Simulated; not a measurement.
# Mn4Nd2Si4, PBE: a self-consistent calculation at fixed positions

Program: an electronic-structure code (development build), plane waves with its own PAW datasets. The cell matches entry 1538707 of the Crystallography Open Database, at 0.998 times its volume per atom.

## Input

Lengths are in Å, energies in eV and positions fractional. Keys for the starting density, mixing and convergence are left out.

```yaml
crystal:
  lattice:
    - [0.0, 0.0, 10.53571917]
    - [4.0126079, 0.0, 0.0]
    - [0.0, 4.0126079, 0.0]
  atoms:
    - { symbol: Mn, position: [0.25, 0.0, 0.5], spin: 4.5 }
    - { symbol: Mn, position: [0.75, 0.5, 0.0], spin: 4.5 }
    - { symbol: Mn, position: [0.25, 0.5, 0.0], spin: 4.5 }
    - { symbol: Mn, position: [0.75, 0.0, 0.5], spin: 4.5 }
    - { symbol: Nd, position: [0.0, 0.0, 0.0], spin: 3.0 }
    - { symbol: Nd, position: [0.5, 0.5, 0.5], spin: 3.0 }
    - { symbol: Si, position: [0.378, 0.0, 0.0] }
    - { symbol: Si, position: [0.878, 0.5, 0.5] }
    - { symbol: Si, position: [0.122, 0.5, 0.5] }
    - { symbol: Si, position: [0.622, 0.0, 0.0] }
kpoints:
  mp_grid: { grid: [2, 5, 5], shift: [0.0, 0.5, 0.5] }
magnetization:
  spin_polarized: true
scf:
  occupations: { method: fermi_dirac }
hamiltonian:
  pseudopotentials: { kind: paw }
  xc: pbe
basis:
  ecutwfc: 420
```

## Result

- Free energy: -32806.1689 eV per cell, -3280.6169 eV per atom (its zero depends on the PAW datasets)
- Energy extrapolated to zero smearing: -32806.0038 eV per cell
- Valence electrons: 104
- k-points at the start of the run: 26 (the crystal's symmetry wasn't imposed)
- Spin: collinear
- Total spin moment of the cell: about 1.3 μB

Electrons near each atom are the smooth valence density's integral over a sphere (radii in Å: Mn 1.40, Nd 1.40, Si 1.40). The spheres may overlap, only waves up to 11 Å⁻¹ are summed, and the values aren't ionic charges. The spin moments are the program's own, from other spheres that don't overlap.

| Atom | Electrons | Spin moment, μB |
|---|---|---|
| Mn 1 | 14.66 | 2.06 |
| Mn 2 | 14.66 | 2.06 |
| Mn 3 | 14.66 | 2.06 |
| Mn 4 | 14.66 | 2.06 |
| Nd 5 | 11.57 | -3.23 |
| Nd 6 | 11.57 | -3.23 |
| Si 7 | 3.66 | -0.07 |
| Si 8 | 3.66 | -0.07 |
| Si 9 | 3.66 | -0.07 |
| Si 10 | 3.66 | -0.07 |

Long-wave Fourier components of the smooth valence density, as its integral over the cell times exp(-iG·r), in electrons:

| h k l | d, Å | Re | Im |
|---|---|---|---|
| 2 0 0 | 5.268 | -31.1 | 0.00 |
| 1 0 1 | 3.750 | 11.6 | 0.00 |
| 1 0 -1 | 3.750 | 11.6 | 0.00 |
| 1 1 0 | 3.750 | 11.6 | 0.00 |
| 1 -1 0 | 3.750 | 11.6 | 0.00 |
| 0 1 1 | 2.837 | -24.4 | 0.00 |
| 0 1 -1 | 2.837 | -24.4 | 0.00 |
| 3 0 1 | 2.643 | 12.9 | 0.00 |
| 3 0 -1 | 2.643 | 12.9 | 0.00 |
| 3 1 0 | 2.643 | 12.9 | 0.00 |
| 3 -1 0 | 2.643 | 12.9 | 0.00 |
| 4 0 0 | 2.634 | 45.9 | 0.00 |
| 2 1 1 | 2.498 | 46.5 | 0.00 |
| 2 1 -1 | 2.498 | 46.5 | 0.00 |

This state isn't known to be the ground state. An open f shell has many self-consistent states, and a run often ends in a higher one.
